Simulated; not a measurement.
# TlBiS2, PBEsol: a self-consistent calculation at fixed positions

Program: an electronic-structure code (development build), plane waves with its own PAW datasets. The cell is strained, with displaced atoms. It was generated, and needn't be a real material.

## Input

Lengths are in Å, energies in eV and positions fractional. Keys for the starting density, mixing and convergence are left out.

```yaml
crystal:
  lattice:
    - [2.073022, 3.433885, -0.044498]
    - [-1.964143, 3.371023, -0.074402]
    - [0.01683, -2.390251, 7.036291]
  atoms:
    - { symbol: Tl, position: [0.491855, 0.50067, 0.493068] }
    - { symbol: Bi, position: [0.017082, 0.012961, 0.009709] }
    - { symbol: S, position: [0.261557, 0.271236, 0.777671] }
    - { symbol: S, position: [0.724512, 0.752794, 0.197887] }
kpoints:
  mp_grid: { grid: [5, 5, 3], shift: [0.0, 0.0, 0.5] }
magnetization:
  spin_polarized: false
scf:
  occupations: { method: fermi_dirac }
  lower_state_search: "off"
hamiltonian:
  pseudopotentials: { kind: paw }
  xc: pbesol
basis:
  ecutwfc: 420
```

## Result

- Free energy: -25308.8456 eV per cell, -6327.2114 eV per atom (its zero depends on the PAW datasets)
- Energy extrapolated to zero smearing: -25308.8444 eV per cell
- Valence electrons: 40
- k-points at the start of the run: 38
- Spin: not polarised

Electrons near each atom are the smooth valence density's integral over a sphere (radii in Å: Tl 1.40, Bi 1.40, S 1.32). The spheres may overlap, only waves up to 11 Å⁻¹ are summed, and the values aren't ionic charges.

| Atom | Electrons |
|---|---|
| Tl 1 | 11.21 |
| Bi 2 | 12.78 |
| S 3 | 5.25 |
| S 4 | 5.37 |

Long-wave Fourier components of the smooth valence density, as its integral over the cell times exp(-iG·r), in electrons:

| h k l | d, Å | Re | Im |
|---|---|---|---|
| 0 0 1 | 6.993 | 4.19 | -1.04 |
| 0 0 2 | 3.496 | 11.2 | -1.26 |
| 1 0 0 | 3.469 | 0.24 | -1.38 |
| 1 1 -1 | 3.375 | 0.46 | -1.09 |
| 0 1 0 | 3.361 | 0.62 | -0.64 |
| 1 0 -1 | 3.341 | 10.2 | -0.15 |
| 0 1 -1 | 3.284 | 10.2 | 0.36 |
| 1 1 0 | 3.201 | 9.86 | -1.04 |
| 1 0 1 | 2.917 | 18.8 | -0.04 |
| 1 1 -2 | 2.900 | 18.8 | -1.66 |
| 0 1 1 | 2.826 | 18.2 | -0.77 |
| 1 0 -2 | 2.703 | -0.76 | 0.50 |
| 0 1 -2 | 2.693 | -0.92 | 1.27 |
| 1 1 1 | 2.597 | -0.98 | -2.25 |

This state isn't known to be the ground state.
